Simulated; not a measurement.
# Rh3B2Ce, PBE: a self-consistent calculation at fixed positions

Program: an electronic-structure code (development build), plane waves with its own PAW datasets. The cell matches entry 1510971 of the Crystallography Open Database, at 1.047 times its volume per atom.

## Input

Lengths are in Å, energies in eV and positions fractional. Keys for the starting density, mixing and convergence are left out.

```yaml
crystal:
  lattice:
    - [2.776904, 4.809736, 0.0]
    - [-2.776904, 4.809736, 0.0]
    - [0.0, 0.0, 3.137917]
  atoms:
    - { symbol: Rh, position: [0.5, 0.5, 0.5], spin: 1, spin_axis: [0.0, 0.0, 1.0] }
    - { symbol: Rh, position: [0.5, 0.0, 0.5], spin: -1, spin_axis: [0.0, 0.0, 1.0] }
    - { symbol: Rh, position: [0.0, 0.5, 0.5], spin: 1, spin_axis: [0.0, 0.0, 1.0] }
    - { symbol: B, position: [0.3333, 0.3334, 0.0] }
    - { symbol: B, position: [0.6666, 0.6667, 0.0] }
    - { symbol: Ce, position: [0.0, 0.0, 0.0], spin: -1, spin_axis: [0.0, 0.0, 1.0] }
kpoints:
  mp_grid: { grid: [4, 4, 6], shift: [0.0, 0.0, 0.0] }
magnetization:
  noncollinear: true
  spin_orbit: false
scf:
  occupations: { method: gaussian, width: 0.202 }
hamiltonian:
  pseudopotentials: { kind: paw }
  xc: pbe
basis:
  ecutwfc: 420
```

## Result

- Free energy: -26100.2428 eV per cell, -4350.0405 eV per atom (its zero depends on the PAW datasets)
- Energy extrapolated to zero smearing: -26100.2025 eV per cell
- Valence electrons: 69
- k-points at the start of the run: 40
- Spin: spinor wavefunctions
- Total spin moment of the cell: about (0.0, 0.0, -0.6) μB

Electrons near each atom are the smooth valence density's integral over a sphere (radii in Å: Rh 1.40, B 1.15, Ce 1.40). The spheres may overlap, only waves up to 11 Å⁻¹ are summed, and the values aren't ionic charges. The spin moments are the program's own, under a smooth weight round each atom that overlaps its neighbours', so an atom can show some of a neighbour's spin and they needn't add up to the total.

| Atom | Electrons | Spin moment (x, y, z), μB |
|---|---|---|
| Rh 1 | 16.51 | 0.00, 0.00, 0.02 |
| Rh 2 | 16.51 | 0.00, 0.00, 0.02 |
| Rh 3 | 16.51 | 0.00, 0.00, 0.02 |
| B 4 | 2.89 | 0.00, 0.00, 0.01 |
| B 5 | 2.89 | 0.00, 0.00, 0.01 |
| Ce 6 | 9.40 | 0.00, 0.00, -0.55 |

Long-wave Fourier components of the smooth valence density, as its integral over the cell times exp(-iG·r), in electrons:

| h k l | d, Å | Re | Im |
|---|---|---|---|
| 0 1 0 | 4.810 | -8.23 | 0.00 |
| 1 0 0 | 4.810 | -8.23 | 0.00 |
| 1 1 0 | 4.810 | -8.23 | 0.00 |
| 0 0 1 | 3.138 | -25.4 | 0.00 |
| 1 -1 0 | 2.777 | -3.85 | 0.00 |
| 1 2 0 | 2.777 | -3.85 | 0.00 |
| 2 1 0 | 2.777 | -3.85 | 0.00 |
| 0 1 1 | 2.628 | 11.9 | 0.00 |
| 0 1 -1 | 2.628 | 11.9 | 0.00 |
| 1 0 1 | 2.628 | 11.9 | 0.00 |
| 1 0 -1 | 2.628 | 11.9 | 0.00 |
| 1 1 1 | 2.628 | 11.9 | 0.00 |
| 1 1 -1 | 2.628 | 11.9 | 0.00 |
| 0 2 0 | 2.405 | 27.6 | 0.00 |

This state isn't known to be the ground state. An open f shell has many self-consistent states, and a run often ends in a higher one.
